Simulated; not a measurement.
# FeCoMnPt, PBE: a self-consistent calculation at fixed positions

Program: an electronic-structure code (development build), plane waves with its own PAW datasets. The cell is a known structure type with other elements put in, at an estimated volume. It was generated, and needn't be a real material.

## Input

Lengths are in Å, energies in eV and positions fractional. Keys for the starting density, mixing and convergence are left out.

```yaml
crystal:
  lattice:
    - [3.81133214, 0.0, 0.0]
    - [0.0, 3.81133214, 0.0]
    - [0.0, 0.0, 3.81133214]
  atoms:
    - { symbol: Fe, position: [0.0, 0.0, 0.0], spin: 2.39, spin_axis: [0.52552, -0.49953, 0.68869] }
    - { symbol: Co, position: [0.0, 0.5, 0.5], spin: 1.79, spin_axis: [0.47285, 0.47683, -0.74097] }
    - { symbol: Mn, position: [0.5, 0.0, 0.5], spin: 2.68, spin_axis: [-0.99837, 0.0227, 0.05228] }
    - { symbol: Pt, position: [0.5, 0.5, 0.0] }
kpoints:
  mp_grid: { grid: [5, 5, 5], shift: [0.5, 0.5, 0.5] }
magnetization:
  noncollinear: true
  spin_orbit: false
scf:
  occupations: { method: fermi_dirac }
hamiltonian:
  pseudopotentials: { kind: paw }
  xc: pbe
basis:
  ecutwfc: 420
```

## Result

The moments were held by a constraint that the input above leaves out: spin_locking {"lock_directions": true}.

- Free energy: -26028.7281 eV per cell, -6507.1820 eV per atom (its zero depends on the PAW datasets)
- Energy extrapolated to zero smearing: -26028.6382 eV per cell
- Valence electrons: 66
- k-points at the start of the run: 27
- Spin: spinor wavefunctions
- Total spin moment of the cell: about (-1.9, -1.4, 2.2) μB

Electrons near each atom are the smooth valence density's integral over a sphere (radii in Å: Fe 1.40, Co 1.39, Mn 1.40, Pt 1.40). The spheres may overlap, only waves up to 11 Å⁻¹ are summed, and the values aren't ionic charges. The spin moments are the program's own, under a smooth weight round each atom that overlaps its neighbours', so an atom can show some of a neighbour's spin and they needn't add up to the total.

| Atom | Electrons | Spin moment (x, y, z), μB |
|---|---|---|
| Fe 1 | 15.57 | 1.39, -1.34, 1.85 |
| Co 2 | 16.65 | -0.02, -0.01, 0.01 |
| Mn 3 | 14.46 | -3.08, 0.07, 0.17 |
| Pt 4 | 17.13 | -0.02, -0.07, 0.10 |

Long-wave Fourier components of the smooth valence density, as its integral over the cell times exp(-iG·r), in electrons:

| h k l | d, Å | Re | Im |
|---|---|---|---|
| 0 0 1 | 3.811 | 0.06 | 0.00 |
| 0 1 0 | 3.811 | -2.49 | 0.00 |
| 1 0 0 | 3.811 | 2.01 | 0.00 |
| 0 1 1 | 2.695 | 3.15 | 0.00 |
| 0 1 -1 | 2.695 | 3.15 | 0.00 |
| 1 0 1 | 2.695 | -1.29 | 0.00 |
| 1 0 -1 | 2.695 | -1.29 | 0.00 |
| 1 1 0 | 2.695 | -1.16 | 0.00 |
| 1 -1 0 | 2.695 | -1.16 | 0.00 |
| 1 1 1 | 2.200 | 35.0 | 0.00 |
| 1 1 -1 | 2.200 | 35.0 | 0.00 |
| 1 -1 1 | 2.200 | 35.0 | 0.00 |
| 1 -1 -1 | 2.200 | 35.0 | 0.00 |
| 0 0 2 | 1.906 | 30.0 | 0.00 |
